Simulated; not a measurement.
# Eu2P2, PBE +U: a self-consistent calculation at fixed positions

Program: an electronic-structure code (development build), plane waves with its own PAW datasets. The cell is a known structure type with other elements put in, at an estimated volume. It was generated, and needn't be a real material.

## Input

Lengths are in Å, energies in eV and positions fractional. Keys for the starting density, mixing and convergence are left out.

```yaml
crystal:
  lattice:
    - [2.88236422, 2.88236422, 0.0]
    - [-2.88236422, 2.88236422, 0.0]
    - [0.0, 0.0, 5.76472844]
  symmetry: { detect: false, time_reversal: true }
  atoms:
    - { symbol: Eu, position: [0.0, 0.0, 0.0], spin: 6.0 }
    - { symbol: Eu, position: [0.5, 0.5, 0.5], spin: 6.0 }
    - { symbol: P, position: [0.0, 0.0, 0.5] }
    - { symbol: P, position: [0.5, 0.5, 0.0] }
kpoints:
  mp_grid: { grid: [5, 5, 3], shift: [0.5, 0.5, 0.5] }
magnetization:
  spin_polarized: true
scf:
  occupations: { method: gaussian, width: 0.0449 }
hamiltonian:
  pseudopotentials: { kind: paw }
  xc: pbe
  hubbard:
    projectors: all-electron-ortho-atomic
    sites: [{ species: Eu, l: f, u_eff: 4.08 }]
basis:
  ecutwfc: 420
```

## Result

- Free energy: -19047.2645 eV per cell, -4761.8161 eV per atom (its zero depends on the PAW datasets)
- Energy extrapolated to zero smearing: -19047.2633 eV per cell
- Valence electrons: 44
- k-points at the start of the run: 38
- Spin: collinear
- Total spin moment of the cell: about 12.6 μB

Electrons near each atom are the smooth valence density's integral over a sphere (radii in Å: Eu 1.40, P 1.39). The spheres may overlap, only waves up to 11 Å⁻¹ are summed, and the values aren't ionic charges. The spin moments are the program's own, from other spheres that don't overlap.

| Atom | Electrons | Spin moment, μB |
|---|---|---|
| Eu 1 | 14.88 | 6.55 |
| Eu 2 | 14.88 | 6.55 |
| P 3 | 4.51 | -0.29 |
| P 4 | 4.51 | -0.29 |

Long-wave Fourier components of the smooth valence density, as its integral over the cell times exp(-iG·r), in electrons:

| h k l | d, Å | Re | Im |
|---|---|---|---|
| 1 0 1 | 3.328 | 16.7 | 0.00 |
| 1 0 -1 | 3.328 | 16.7 | 0.00 |
| 0 1 1 | 3.328 | 16.7 | 0.00 |
| 0 1 -1 | 3.328 | 16.7 | 0.00 |
| 1 -1 0 | 2.882 | 22.1 | 0.00 |
| 0 0 2 | 2.882 | 22.1 | 0.00 |
| 1 1 0 | 2.882 | 22.1 | 0.00 |
| 0 2 0 | 2.038 | 13.0 | 0.00 |
| 1 1 2 | 2.038 | 13.0 | 0.00 |
| 1 1 -2 | 2.038 | 13.0 | 0.00 |
| 1 -1 2 | 2.038 | 13.0 | 0.00 |
| 1 -1 -2 | 2.038 | 13.0 | 0.00 |
| 2 0 0 | 2.038 | 13.0 | 0.00 |
| 2 -1 1 | 1.738 | 9.36 | 0.00 |

This state isn't known to be the ground state.
